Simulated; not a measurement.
# PbN3Zr, r2SCAN: a self-consistent calculation at fixed positions

Program: an electronic-structure code (development build), plane waves with its own PAW datasets. The cell is a known structure type with other elements put in, at an estimated volume. It was generated, and needn't be a real material.

## Input

Lengths are in Å, energies in eV and positions fractional. Keys for the starting density, mixing and convergence are left out.

```yaml
crystal:
  lattice:
    - [2.994953, 2.998513, 0.0]
    - [2.994953, -2.998513, 0.0]
    - [0.0, 0.0, -4.204121]
  atoms:
    - { symbol: Pb, position: [0.0, 0.0, 0.0] }
    - { symbol: "N", position: [0.482, 0.038, 0.5] }
    - { symbol: "N", position: [0.962, 0.518, 0.5] }
    - { symbol: "N", position: [0.48, 0.52, 0.0] }
    - { symbol: Zr, position: [0.469, 0.531, 0.5] }
kpoints:
  mp_grid: { grid: [4, 4, 4], shift: [0.5, 0.5, 0.0] }
magnetization:
  spin_polarized: false
scf:
  occupations: { method: fermi_dirac }
  lower_state_search: "off"
hamiltonian:
  pseudopotentials: { kind: paw }
  xc: r2scan
basis:
  ecutwfc: 500
```

## Result

- Free energy: -17268.2257 eV per cell, -3453.6451 eV per atom (its zero depends on the PAW datasets)
- Energy extrapolated to zero smearing: -17268.1265 eV per cell
- Valence electrons: 41
- k-points at the start of the run: 18
- Spin: not polarised

Electrons near each atom are the smooth valence density's integral over a sphere (radii in Å: Pb 1.40, N 1.02, Zr 1.40). The spheres may overlap, only waves up to 11 Å⁻¹ are summed, and the values aren't ionic charges.

| Atom | Electrons |
|---|---|
| Pb 1 | 11.74 |
| N 2 | 4.69 |
| N 3 | 4.69 |
| N 4 | 4.69 |
| Zr 5 | 10.64 |

Long-wave Fourier components of the smooth valence density, as its integral over the cell times exp(-iG·r), in electrons:

| h k l | d, Å | Re | Im |
|---|---|---|---|
| 0 1 0 | 4.238 | -2.38 | 1.55 |
| 1 0 0 | 4.238 | -2.38 | -1.55 |
| 0 0 1 | 4.204 | -2.50 | 0.00 |
| 1 -1 0 | 2.998 | 9.79 | 0.74 |
| 1 1 0 | 2.995 | 9.96 | 0.00 |
| 0 1 1 | 2.985 | 9.88 | -0.29 |
| 0 1 -1 | 2.985 | 9.88 | -0.29 |
| 1 0 1 | 2.985 | 9.88 | 0.29 |
| 1 0 -1 | 2.985 | 9.88 | 0.29 |
| 1 -1 1 | 2.441 | 9.50 | 0.88 |
| 1 -1 -1 | 2.441 | 9.50 | 0.88 |
| 1 1 1 | 2.439 | 9.55 | 0.00 |
| 1 1 -1 | 2.439 | 9.55 | 0.00 |
| 0 2 0 | 2.119 | 14.4 | -3.45 |

This state isn't known to be the ground state.
